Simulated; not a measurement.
# Ca4, a composed functional: a self-consistent calculation at fixed positions

Program: an electronic-structure code (development build), plane waves with its own PAW datasets. The cell is strained, with displaced atoms. It was generated, and needn't be a real material.

## Input

Lengths are in Å, energies in eV and positions fractional. Keys for the starting density, mixing and convergence are left out.

```yaml
crystal:
  lattice:
    - [5.977428, 3.387891, -0.087211]
    - [-2.015787, 3.428266, 0.060202]
    - [-0.119773, 0.043811, 6.445464]
  atoms:
    - { symbol: Ca, position: [0.163672, 0.609006, 0.259981] }
    - { symbol: Ca, position: [0.757398, 0.91196, 0.186504] }
    - { symbol: Ca, position: [0.289925, 0.901152, 0.777769] }
    - { symbol: Ca, position: [0.768589, 0.409271, 0.758817] }
kpoints:
  mp_grid: { grid: [3, 5, 3], shift: [0.0, 0.5, 0.0] }
magnetization:
  spin_polarized: false
scf:
  occupations: { method: fermi_dirac, width: 0.0286 }
  lower_state_search: "off"
hamiltonian:
  pseudopotentials: { kind: paw }
  xc:
    exchange: { pbe: { weight: 1.0, kappa: 1.222, mu: 0.2517 } }
    correlation: pbe
basis:
  ecutwfc: 420
```

## Result

- Free energy: -7314.4916 eV per cell, -1828.6229 eV per atom (its zero depends on the PAW datasets)
- Energy extrapolated to zero smearing: -7314.4829 eV per cell
- Valence electrons: 40
- k-points at the start of the run: 23
- Spin: not polarised

Electrons near each atom are the smooth valence density's integral over a sphere (radii in Å: Ca 1.40). The spheres may overlap, only waves up to 11 Å⁻¹ are summed, and the values aren't ionic charges.

| Atom | Electrons |
|---|---|
| Ca 1 | 8.35 |
| Ca 2 | 8.38 |
| Ca 3 | 8.32 |
| Ca 4 | 8.34 |

Long-wave Fourier components of the smooth valence density, as its integral over the cell times exp(-iG·r), in electrons:

| h k l | d, Å | Re | Im |
|---|---|---|---|
| 1 0 0 | 6.868 | 3.76 | 1.48 |
| 0 0 1 | 6.442 | 4.74 | 0.54 |
| 1 0 -1 | 4.758 | -0.58 | 7.59 |
| 1 0 1 | 4.641 | -0.18 | -2.62 |
| 0 1 0 | 3.975 | 0.32 | 8.03 |
| 1 -1 0 | 3.464 | -10.8 | -1.59 |
| 2 0 0 | 3.434 | -20.0 | -0.46 |
| 0 1 1 | 3.429 | 9.38 | 1.17 |
| 1 1 0 | 3.418 | 2.75 | 0.21 |
| 0 1 -1 | 3.338 | -3.60 | 1.67 |
| 0 0 2 | 3.221 | -21.0 | -0.79 |
| 1 -1 -1 | 3.101 | -13.6 | 6.30 |
| 2 0 -1 | 3.062 | 5.30 | 3.59 |
| 1 1 1 | 3.036 | 19.6 | 6.51 |

This state isn't known to be the ground state.
